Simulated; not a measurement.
# BeCo, a composed functional: a self-consistent calculation at fixed positions

Program: an electronic-structure code (development build), plane waves with its own PAW datasets. The cell matches entry 9008806 of the Crystallography Open Database, at 1.001 times its volume per atom.

## Input

Lengths are in Å, energies in eV and positions fractional. Keys for the starting density, mixing and convergence are left out.

```yaml
crystal:
  lattice:
    - [2.60716, 0.0, 0.0]
    - [0.0, 2.60716, 0.0]
    - [0.0, 0.0, 2.60716]
  atoms:
    - { symbol: Be, position: [0.0, 0.0, 0.0] }
    - { symbol: Co, position: [0.5, 0.5, 0.5] }
kpoints:
  mp_grid: { grid: [5, 5, 5], shift: [0, 0, 0] }
magnetization:
  spin_polarized: false
scf:
  occupations: { method: fermi_dirac }
hamiltonian:
  pseudopotentials: { kind: paw }
  xc:
    exchange: pbe
    correlation: pbe
    exx: [{ coeff: 0.28, omega: 0.563 }, { coeff: 0.042 }]
basis:
  ecutwfc: 420
```

## Result

The hybrid ran on the mesh above. Its free energy and density were then corrected to a 7×7×7 mesh, by adding the change that a PBE run showed between the two meshes.

- Free energy: -5216.9322 eV per cell, -2608.4661 eV per atom (its zero depends on the PAW datasets)
- Valence electrons: 19
- k-points at the start of the run: 10
- Spin: not polarised

Electrons near each atom are the smooth valence density's integral over a sphere (radii in Å: Be 1.31, Co 1.39). The spheres may overlap, only waves up to 11 Å⁻¹ are summed, and the values aren't ionic charges.

| Atom | Electrons |
|---|---|
| Be 1 | 2.54 |
| Co 2 | 17.17 |

Long-wave Fourier components of the smooth valence density, as its integral over the cell times exp(-iG·r), in electrons:

| h k l | d, Å | Re | Im |
|---|---|---|---|
| 0 0 1 | 2.607 | -11.3 | 0.00 |
| 0 1 0 | 2.607 | -11.3 | 0.00 |
| 1 0 0 | 2.607 | -11.3 | 0.00 |
| 0 1 1 | 1.843 | 8.86 | 0.00 |
| 0 1 -1 | 1.843 | 8.86 | 0.00 |
| 1 0 1 | 1.843 | 8.86 | 0.00 |
| 1 0 -1 | 1.843 | 8.86 | 0.00 |
| 1 1 0 | 1.843 | 8.86 | 0.00 |
| 1 -1 0 | 1.843 | 8.86 | 0.00 |
| 1 1 1 | 1.505 | -7.20 | 0.00 |
| 1 1 -1 | 1.505 | -7.20 | 0.00 |
| 1 -1 1 | 1.505 | -7.20 | 0.00 |
| 1 -1 -1 | 1.505 | -7.20 | 0.00 |
| 0 0 2 | 1.304 | 5.73 | 0.00 |

This state isn't known to be the ground state.
